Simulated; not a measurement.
# Ba4N4Se4Ge2, LDA: a self-consistent calculation at fixed positions

Program: an electronic-structure code (development build), plane waves with its own PAW datasets. The cell is a known structure type with other elements put in, at an estimated volume. It was generated, and needn't be a real material.

## Input

Lengths are in Å, energies in eV and positions fractional. Keys for the starting density, mixing and convergence are left out.

```yaml
crystal:
  lattice:
    - [6.67013, 0.0, 0.0]
    - [0.0, 6.551417, 0.0]
    - [-2.674876, 0.0, 8.025538]
  atoms:
    - { symbol: Ba, position: [0.24439, 0.25, 0.06045] }
    - { symbol: Ba, position: [0.75561, 0.75, 0.93955] }
    - { symbol: "N", position: [0.62101, 0.25, 0.41838] }
    - { symbol: "N", position: [0.37899, 0.75, 0.58162] }
    - { symbol: Se, position: [0.00214, 0.49511, 0.23956] }
    - { symbol: Se, position: [0.99786, 0.99511, 0.76044] }
    - { symbol: Se, position: [0.99786, 0.50489, 0.76044] }
    - { symbol: Se, position: [0.00214, 0.00489, 0.23956] }
    - { symbol: Ge, position: [0.7862, 0.25, 0.70409] }
    - { symbol: Ge, position: [0.2138, 0.75, 0.29591] }
    - { symbol: Ba, position: [0.21461, 0.25, 0.55179] }
    - { symbol: Ba, position: [0.78539, 0.75, 0.44821] }
    - { symbol: "N", position: [0.59793, 0.25, 0.88679] }
    - { symbol: "N", position: [0.40207, 0.75, 0.11321] }
kpoints:
  mp_grid: { grid: [3, 3, 3], shift: [0.0, 0.5, 0.0] }
magnetization:
  spin_polarized: false
scf:
  occupations: { method: fermi_dirac }
  lower_state_search: "off"
hamiltonian:
  pseudopotentials: { kind: paw }
  xc: lda
basis:
  ecutwfc: 420
```

## Result

- Free energy: -54576.2096 eV per cell, -3898.3007 eV per atom (its zero depends on the PAW datasets)
- Energy extrapolated to zero smearing: -54575.9260 eV per cell
- Valence electrons: 152
- k-points at the start of the run: 10
- Spin: not polarised

Electrons near each atom are the smooth valence density's integral over a sphere (radii in Å: Ba 1.40, N 1.02, Se 1.40, Ge 1.40). The spheres may overlap, only waves up to 11 Å⁻¹ are summed, and the values aren't ionic charges.

| Atom | Electrons |
|---|---|
| Ba 1 | 7.40 |
| Ba 2 | 7.40 |
| N 3 | 4.29 |
| N 4 | 4.29 |
| Se 5 | 15.37 |
| Se 6 | 15.37 |
| Se 7 | 15.37 |
| Se 8 | 15.37 |
| Ge 9 | 13.43 |
| Ge 10 | 13.43 |
| Ba 11 | 7.41 |
| Ba 12 | 7.41 |
| N 13 | 4.32 |
| N 14 | 4.32 |

Long-wave Fourier components of the smooth valence density, as its integral over the cell times exp(-iG·r), in electrons:

| h k l | d, Å | Re | Im |
|---|---|---|---|
| 0 0 1 | 8.025 | -4.88 | 0.00 |
| 1 0 0 | 6.328 | 53.2 | 0.00 |
| 1 0 -1 | 5.971 | 24.9 | 0.00 |
| 0 1 1 | 5.075 | 21.9 | 0.00 |
| 0 1 -1 | 5.075 | -21.9 | 0.00 |
| 1 1 0 | 4.551 | 9.83 | 0.00 |
| 1 -1 0 | 4.551 | -9.83 | 0.00 |
| 1 1 -1 | 4.413 | -10.2 | 0.00 |
| 1 -1 -1 | 4.413 | 10.2 | 0.00 |
| 1 0 1 | 4.346 | -22.7 | 0.00 |
| 0 0 2 | 4.013 | -47.7 | 0.00 |
| 1 0 -2 | 4.011 | -45.5 | 0.00 |
| 1 1 1 | 3.621 | -4.86 | 0.00 |
| 1 -1 1 | 3.621 | 4.86 | 0.00 |

This state isn't known to be the ground state.
